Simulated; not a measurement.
# Sr2F2In2S4Hg, r2SCAN: a self-consistent calculation at fixed positions

Program: an electronic-structure code (development build), plane waves with its own PAW datasets. The cell is a crystal's, with a point defect. It was generated, and needn't be a real material.

## Input

Lengths are in Å, energies in eV and positions fractional. Keys for the starting density, mixing and convergence are left out.

```yaml
crystal:
  lattice:
    - [4.065579, -0.001208, -0.001148]
    - [-0.001208, 4.077855, -0.018689]
    - [-0.003888, -0.063293, 13.820024]
  atoms:
    - { symbol: Sr, position: [0.244208, 0.235915, 0.0926] }
    - { symbol: Sr, position: [0.73421, 0.776241, 0.888543] }
    - { symbol: F, position: [0.758888, 0.277786, 0.999077] }
    - { symbol: F, position: [0.272341, 0.790757, 0.998753] }
    - { symbol: In, position: [0.2131, 0.249816, 0.624921] }
    - { symbol: In, position: [0.769879, 0.78318, 0.365647] }
    - { symbol: S, position: [0.252573, 0.238096, 0.386025] }
    - { symbol: S, position: [0.736181, 0.754786, 0.629956] }
    - { symbol: S, position: [0.244345, 0.262254, 0.809564] }
    - { symbol: S, position: [0.778941, 0.738068, 0.181037] }
    - { symbol: Hg, position: [0.631991, 0.271978, 0.479993] }
kpoints:
  mp_grid: { grid: [5, 5, 2], shift: [0.0, 0.5, 0.5] }
magnetization:
  spin_polarized: false
scf:
  occupations: { method: fermi_dirac }
  lower_state_search: "off"
hamiltonian:
  pseudopotentials: { kind: paw }
  xc: r2scan
basis:
  ecutwfc: 500
```

## Result

- Free energy: -37414.0521 eV per cell, -3401.2775 eV per atom (its zero depends on the PAW datasets)
- Energy extrapolated to zero smearing: -37413.9884 eV per cell
- Valence electrons: 104
- k-points at the start of the run: 25
- Spin: not polarised

Electrons near each atom are the smooth valence density's integral over a sphere (radii in Å: Sr 1.40, F 0.96, In 1.40, S 1.32, Hg 1.40). The spheres may overlap, only waves up to 11 Å⁻¹ are summed, and the values aren't ionic charges.

| Atom | Electrons |
|---|---|
| Sr 1 | 8.10 |
| Sr 2 | 8.02 |
| F 3 | 6.76 |
| F 4 | 6.77 |
| In 5 | 11.40 |
| In 6 | 11.52 |
| S 7 | 5.82 |
| S 8 | 5.19 |
| S 9 | 5.31 |
| S 10 | 5.28 |
| Hg 11 | 19.18 |

Long-wave Fourier components of the smooth valence density, as its integral over the cell times exp(-iG·r), in electrons:

| h k l | d, Å | Re | Im |
|---|---|---|---|
| 0 0 1 | 13.820 | -11.1 | -1.40 |
| 0 0 2 | 6.910 | 27.4 | 4.62 |
| 0 0 3 | 4.606 | 5.68 | -6.72 |
| 0 1 0 | 4.078 | 1.72 | -15.4 |
| 1 0 0 | 4.066 | -7.41 | 11.3 |
| 0 1 -1 | 3.921 | -4.00 | 15.9 |
| 0 1 1 | 3.901 | 7.90 | 14.0 |
| 1 0 -1 | 3.901 | -1.52 | -11.3 |
| 1 0 1 | 3.900 | 16.6 | -9.91 |
| 0 1 -2 | 3.526 | 11.5 | -18.0 |
| 1 0 -2 | 3.505 | 8.04 | 11.6 |
| 1 0 2 | 3.503 | -28.5 | 3.35 |
| 0 1 2 | 3.498 | -13.1 | -14.2 |
| 0 0 4 | 3.455 | -7.84 | 4.16 |

This state isn't known to be the ground state.
